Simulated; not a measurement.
# Pb2Ag2Br2O2, a composed functional: a self-consistent calculation at fixed positions

Program: an electronic-structure code (development build), plane waves with its own PAW datasets. The cell is strained, with displaced atoms. It was generated, and needn't be a real material.

## Input

Lengths are in Å, energies in eV and positions fractional. Keys for the starting density, mixing and convergence are left out.

```yaml
crystal:
  lattice:
    - [4.088092, -0.033691, -0.037767]
    - [-0.033691, 3.929666, 0.048747]
    - [-0.10502, 0.135552, 11.011497]
  atoms:
    - { symbol: Pb, position: [0.251944, 0.230857, 0.896298] }
    - { symbol: Pb, position: [0.767751, 0.76154, 0.1085] }
    - { symbol: Ag, position: [0.243233, 0.233414, 0.350159] }
    - { symbol: Ag, position: [0.751581, 0.767797, 0.657829] }
    - { symbol: Br, position: [0.263209, 0.25214, 0.58986] }
    - { symbol: Br, position: [0.756967, 0.750375, 0.401321] }
    - { symbol: O, position: [0.74916, 0.249576, 0.998671] }
    - { symbol: O, position: [0.252137, 0.757074, 0.995196] }
kpoints:
  mp_grid: { grid: [3, 3, 1], shift: [0, 0, 0] }
magnetization:
  spin_polarized: false
scf:
  occupations: { method: fermi_dirac, width: 0.0537 }
hamiltonian:
  pseudopotentials: { kind: paw }
  xc: { preset: r2scan0, exx: 0.123 }
basis:
  ecutwfc: 500
```

## Result

The hybrid ran on the mesh above. Its free energy and density were then corrected to a 5×5×2 mesh, by adding the change that an r2SCAN run showed between the two meshes.

- Free energy: -45768.2920 eV per cell, -5721.0365 eV per atom (its zero depends on the PAW datasets)
- Valence electrons: 92
- k-points at the start of the run: 5
- Spin: not polarised

Electrons near each atom are the smooth valence density's integral over a sphere (radii in Å: Pb 1.40, Ag 1.40, Br 1.40, O 0.95). The spheres may overlap, only waves up to 11 Å⁻¹ are summed, and the values aren't ionic charges.

| Atom | Electrons |
|---|---|
| Pb 1 | 12.02 |
| Pb 2 | 11.94 |
| Ag 3 | 17.89 |
| Ag 4 | 17.83 |
| Br 5 | 6.15 |
| Br 6 | 6.14 |
| O 7 | 5.69 |
| O 8 | 5.70 |

Long-wave Fourier components of the smooth valence density, as its integral over the cell times exp(-iG·r), in electrons:

| h k l | d, Å | Re | Im |
|---|---|---|---|
| 0 0 1 | 11.008 | 0.83 | 0.15 |
| 0 0 2 | 5.504 | 8.84 | 1.12 |
| 1 0 0 | 4.087 | 1.48 | -0.04 |
| 0 1 0 | 3.928 | 5.14 | 0.02 |
| 1 0 -1 | 3.855 | 8.08 | 1.90 |
| 1 0 1 | 3.809 | -7.47 | -0.88 |
| 0 1 1 | 3.729 | -8.11 | 0.92 |
| 0 1 -1 | 3.671 | 7.79 | 0.24 |
| 0 0 3 | 3.669 | 31.8 | -1.02 |
| 1 0 -2 | 3.311 | -35.4 | -1.93 |
| 1 0 2 | 3.253 | 34.6 | -2.22 |
| 0 1 2 | 3.235 | 33.7 | -1.67 |
| 0 1 -2 | 3.161 | -34.1 | -2.35 |
| 1 -1 0 | 2.856 | 34.9 | -1.15 |

This state isn't known to be the ground state.
